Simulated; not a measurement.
# Yb2S4Li2, PBE +U: a self-consistent calculation at fixed positions

Program: an electronic-structure code (development build), plane waves with its own PAW datasets. The cell is a known structure type with other elements put in, at an estimated volume. It was generated, and needn't be a real material.

## Input

Lengths are in Å, energies in eV and positions fractional. Keys for the starting density, mixing and convergence are left out.

```yaml
crystal:
  lattice:
    - [3.75771878, 0.0, 0.0]
    - [-1.87885989, 3.25428373, 0.0]
    - [0.0, -4.33903902, 12.44033938]
  atoms:
    - { symbol: Yb, position: [0.0, 0.0, 0.0], spin: 1.0 }
    - { symbol: Yb, position: [0.0, 0.0, 0.5], spin: -1.0 }
    - { symbol: S, position: [0.259, 0.518, 0.3885], spin: 0.0 }
    - { symbol: S, position: [0.259, 0.518, 0.8885], spin: 0.0 }
    - { symbol: S, position: [0.741, 0.482, 0.1115], spin: 0.0 }
    - { symbol: S, position: [0.741, 0.482, 0.6115], spin: 0.0 }
    - { symbol: Li, position: [0.5, 0.0, 0.25], spin: 0.0 }
    - { symbol: Li, position: [0.5, 0.0, 0.75], spin: 0.0 }
kpoints:
  mp_grid: { grid: [6, 6, 2], shift: [0.0, 0.0, 0.5] }
magnetization:
  spin_polarized: true
scf:
  occupations: { method: fermi_dirac, width: 0.1025 }
hamiltonian:
  pseudopotentials: { kind: paw }
  xc: pbe
  hubbard: { projectors: atomic, sites: [{ species: Yb, l: f, u_eff: 6.71 }] }
basis:
  ecutwfc: 420
```

## Result

- Free energy: -31618.0566 eV per cell, -3952.2571 eV per atom (its zero depends on the PAW datasets)
- Energy extrapolated to zero smearing: -31618.0505 eV per cell
- Valence electrons: 78
- k-points at the start of the run: 21
- Spin: collinear
- Total spin moment of the cell: about 0.0 μB

Electrons near each atom are the smooth valence density's integral over a sphere (radii in Å: Yb 1.40, S 1.32, Li 1.40). The spheres may overlap, only waves up to 11 Å⁻¹ are summed, and the values aren't ionic charges. The spin moments are the program's own, from other spheres that don't overlap.

| Atom | Electrons | Spin moment, μB |
|---|---|---|
| Yb 1 | 22.15 | 0.95 |
| Yb 2 | 22.15 | -0.95 |
| S 3 | 5.52 | -0.01 |
| S 4 | 5.52 | 0.01 |
| S 5 | 5.52 | 0.01 |
| S 6 | 5.52 | -0.01 |
| Li 7 | 2.48 | 0.00 |
| Li 8 | 2.48 | 0.00 |

Long-wave Fourier components of the smooth valence density, as its integral over the cell times exp(-iG·r), in electrons:

| h k l | d, Å | Re | Im |
|---|---|---|---|
| 0 0 2 | 6.220 | 41.2 | 0.00 |
| 1 -1 0 | 3.206 | 29.3 | 0.00 |
| 1 0 0 | 3.206 | 29.3 | 0.00 |
| 0 1 -2 | 3.206 | 29.3 | 0.00 |
| 0 0 4 | 3.110 | 26.2 | 0.00 |
| 1 0 -2 | 3.073 | 25.5 | 0.00 |
| 1 -1 2 | 3.073 | 25.5 | 0.00 |
| 0 1 0 | 3.073 | 25.5 | 0.00 |
| 1 0 2 | 2.669 | 41.9 | 0.00 |
| 1 -1 -2 | 2.669 | 41.9 | 0.00 |
| 0 1 -4 | 2.669 | 41.9 | 0.00 |
| 0 1 2 | 2.453 | 23.0 | 0.00 |
| 1 0 -4 | 2.453 | 23.0 | 0.00 |
| 1 -1 4 | 2.453 | 23.0 | 0.00 |

This state isn't known to be the ground state.
